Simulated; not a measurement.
# LaNi, PBE0: a self-consistent calculation at fixed positions

Program: an electronic-structure code (development build), plane waves with its own PAW datasets. The cell is a known structure type with other elements put in, at an estimated volume. It was generated, and needn't be a real material.

## Input

Lengths are in Å, energies in eV and positions fractional. Keys for the starting density, mixing and convergence are left out.

```yaml
crystal:
  lattice:
    - [3.480208, 0.0, 0.0]
    - [0.0, 3.480208, 0.0]
    - [0.0, 0.0, 3.480208]
  atoms:
    - { symbol: La, position: [0.5, 0.5, 0.5] }
    - { symbol: Ni, position: [0.0, 0.0, 0.0] }
kpoints:
  mp_grid: { grid: [3, 3, 3], shift: [0, 0, 0] }
magnetization:
  spin_polarized: false
scf:
  occupations: { method: cold, width: 0.2141 }
hamiltonian:
  pseudopotentials: { kind: paw }
  xc: pbe0
basis:
  ecutwfc: 420
```

## Result

The hybrid ran on the mesh above. Its free energy and density were then corrected to a 5×5×5 mesh, by adding the change that a PBE run showed between the two meshes.

- Free energy: -12091.5495 eV per cell, -6045.7748 eV per atom (its zero depends on the PAW datasets)
- Valence electrons: 29
- k-points at the start of the run: 4
- Spin: not polarised

Electrons near each atom are the smooth valence density's integral over a sphere (radii in Å: La 1.40, Ni 1.38). The spheres may overlap, only waves up to 11 Å⁻¹ are summed, and the values aren't ionic charges.

| Atom | Electrons |
|---|---|
| La 1 | 8.25 |
| Ni 2 | 17.63 |

Long-wave Fourier components of the smooth valence density, as the integral over the cell of the density times exp(-iG·r), in electrons:

| h k l | d, Å | Re | Im |
|---|---|---|---|
| 0 0 1 | 3.480 | 9.68 | 0.00 |
| 0 1 0 | 3.480 | 9.68 | 0.00 |
| 1 0 0 | 3.480 | 9.68 | 0.00 |
| 0 1 1 | 2.461 | 14.9 | 0.00 |
| 0 1 -1 | 2.461 | 14.9 | 0.00 |
| 1 0 1 | 2.461 | 14.9 | 0.00 |
| 1 0 -1 | 2.461 | 14.9 | 0.00 |
| 1 1 0 | 2.461 | 14.9 | 0.00 |
| 1 -1 0 | 2.461 | 14.9 | 0.00 |
| 1 1 1 | 2.009 | 9.00 | 0.00 |
| 1 1 -1 | 2.009 | 9.00 | 0.00 |
| 1 -1 1 | 2.009 | 9.00 | 0.00 |
| 1 -1 -1 | 2.009 | 9.00 | 0.00 |
| 0 0 2 | 1.740 | 9.91 | 0.00 |

This state isn't known to be the ground state. Spin polarisation was switched off, and a magnetic state may lie much lower.
